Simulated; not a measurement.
# Os2LuGa2, revPBE with spin-orbit coupling: a self-consistent calculation at fixed positions

Program: an electronic-structure code (development build), plane waves with its own PAW datasets. The cell is a known structure type with other elements put in, at an estimated volume. It was generated, and needn't be a real material.

## Input

Lengths are in Å, energies in eV and positions fractional. Keys for the starting density, mixing and convergence are left out.

```yaml
crystal:
  lattice:
    - [0.0, 4.254649, 0.0]
    - [4.254649, 0.0, 0.0]
    - [2.127324, 2.127324, -4.943498]
  atoms:
    - { symbol: Os, position: [0.75, 0.25, 0.5], spin: 2, spin_axis: [0.3676, 0.3676, -0.85424] }
    - { symbol: Os, position: [0.25, 0.75, 0.5], spin: 2, spin_axis: [0.3676, 0.3676, -0.85424] }
    - { symbol: Lu, position: [0.0, 0.0, 0.0] }
    - { symbol: Ga, position: [0.375, 0.375, 0.25] }
    - { symbol: Ga, position: [0.625, 0.625, 0.75] }
kpoints:
  mp_grid: { grid: [5, 5, 4], shift: [0.0, 0.0, 0.0] }
magnetization:
  noncollinear: true
  spin_orbit: true
scf:
  occupations: { method: methfessel_paxton, width: 0.0125 }
hamiltonian:
  pseudopotentials: { kind: paw_fr }
  xc: revpbe
basis:
  ecutwfc: 420
```

## Result

- Free energy: -45179.1758 eV per cell, -9035.8352 eV per atom (its zero depends on the PAW datasets)
- Energy extrapolated to zero smearing: -45179.1758 eV per cell
- Valence electrons: 83
- k-points at the start of the run: 33
- Spin: spinor wavefunctions
- Total spin moment of the cell: about (0.1, 0.1, 0.0) μB

Electrons near each atom are the smooth valence density's integral over a sphere (radii in Å: Os 1.40, Lu 1.40, Ga 1.40). The spheres may overlap, only waves up to 11 Å⁻¹ are summed, and the values aren't ionic charges. The spin moments are the program's own, under a smooth weight round each atom that overlaps its neighbours', so an atom can show some of a neighbour's spin and they needn't add up to the total.

| Atom | Electrons | Spin moment (x, y, z), μB |
|---|---|---|
| Os 1 | 14.93 | 0.02, 0.02, -0.01 |
| Os 2 | 14.93 | 0.02, 0.02, -0.01 |
| Lu 3 | 22.70 | 0.00, 0.00, 0.00 |
| Ga 4 | 12.75 | 0.00, 0.00, 0.00 |
| Ga 5 | 12.75 | 0.00, 0.00, 0.00 |

Long-wave Fourier components of the smooth valence density, as its integral over the cell times exp(-iG·r), in electrons:

| h k l | d, Å | Re | Im |
|---|---|---|---|
| 0 0 1 | 4.944 | -4.58 | 0.00 |
| 0 1 0 | 3.908 | 4.95 | 0.00 |
| 1 0 0 | 3.908 | 4.95 | 0.00 |
| 0 1 1 | 3.908 | 4.95 | 0.00 |
| 1 0 1 | 3.908 | 4.95 | 0.00 |
| 1 -1 0 | 3.009 | 17.2 | 0.00 |
| 1 1 1 | 3.009 | 17.2 | 0.00 |
| 0 1 -1 | 2.605 | 27.5 | 0.00 |
| 1 0 -1 | 2.605 | 27.5 | 0.00 |
| 0 1 2 | 2.605 | 27.5 | 0.00 |
| 1 0 2 | 2.605 | 27.5 | 0.00 |
| 1 1 0 | 2.570 | 30.6 | 0.00 |
| 1 -1 1 | 2.570 | 30.6 | 0.00 |
| 1 -1 -1 | 2.570 | 30.6 | 0.00 |

This state isn't known to be the ground state.
